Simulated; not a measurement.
# CrN2Cd2, PBEsol with spin-orbit coupling: a self-consistent calculation at fixed positions

Program: an electronic-structure code (development build), plane waves with its own PAW datasets. The cell is a known structure type with other elements put in, at an estimated volume. It was generated, and needn't be a real material.

## Input

Lengths are in Å, energies in eV and positions fractional. Keys for the starting density, mixing and convergence are left out.

```yaml
crystal:
  lattice:
    - [1.75154911, 3.03376624, 0.0]
    - [-1.75154911, 3.03376624, 0.0]
    - [0.0, 0.0, 6.03111743]
  atoms:
    - { symbol: Cr, position: [0.0, 0.0, 0.0], spin: 3, spin_axis: [0.0, 0.0, 1.0] }
    - { symbol: "N", position: [0.33333, 0.33334, 0.2759] }
    - { symbol: "N", position: [0.66667, 0.66666, 0.7241] }
    - { symbol: Cd, position: [0.33333, 0.33334, 0.622] }
    - { symbol: Cd, position: [0.66667, 0.66666, 0.378] }
kpoints:
  mp_grid: { grid: [6, 6, 3], shift: [0.0, 0.0, 0.0] }
magnetization:
  noncollinear: true
  spin_orbit: true
scf:
  occupations: { method: fermi_dirac, width: 0.0178 }
hamiltonian:
  pseudopotentials: { kind: paw_fr }
  xc: pbesol
basis:
  ecutwfc: 420
```

## Result

- Free energy: -20472.9704 eV per cell, -4094.5941 eV per atom (its zero depends on the PAW datasets)
- Energy extrapolated to zero smearing: -20472.9682 eV per cell
- Valence electrons: 64
- k-points at the start of the run: 17
- Spin: spinor wavefunctions
- Total spin moment of the cell: about (0.0, 0.0, 4.0) μB

Electrons near each atom are the smooth valence density's integral over a sphere (radii in Å: Cr 1.40, N 1.02, Cd 1.40). The spheres may overlap, only waves up to 11 Å⁻¹ are summed, and the values aren't ionic charges. The spin moments are the program's own, under a smooth weight round each atom that overlaps its neighbours', so an atom can show some of a neighbour's spin and they needn't add up to the total.

| Atom | Electrons | Spin moment (x, y, z), μB |
|---|---|---|
| Cr 1 | 12.76 | 0.00, 0.00, 3.42 |
| N 2 | 4.87 | 0.00, 0.00, -0.02 |
| N 3 | 4.87 | 0.00, 0.00, -0.02 |
| Cd 4 | 19.61 | 0.00, 0.00, 0.01 |
| Cd 5 | 19.61 | 0.00, 0.00, 0.01 |

Long-wave Fourier components of the smooth valence density, as its integral over the cell times exp(-iG·r), in electrons:

| h k l | d, Å | Re | Im |
|---|---|---|---|
| 0 0 1 | 6.031 | -14.8 | 0.00 |
| 0 1 0 | 3.034 | -7.60 | 0.00 |
| 1 0 0 | 3.034 | -7.60 | 0.00 |
| 1 1 0 | 3.034 | -7.60 | 0.00 |
| 0 0 2 | 3.016 | 3.89 | 0.00 |
| 0 1 1 | 2.710 | 27.9 | 0.00 |
| 0 1 -1 | 2.710 | 8.60 | 0.00 |
| 1 0 1 | 2.710 | 27.9 | 0.00 |
| 1 0 -1 | 2.710 | 8.60 | 0.00 |
| 1 1 1 | 2.710 | 8.60 | 0.00 |
| 1 1 -1 | 2.710 | 27.9 | 0.00 |
| 0 1 2 | 2.139 | -7.14 | 0.00 |
| 0 1 -2 | 2.139 | 25.0 | 0.00 |
| 1 0 2 | 2.139 | -7.14 | 0.00 |

This state isn't known to be the ground state.
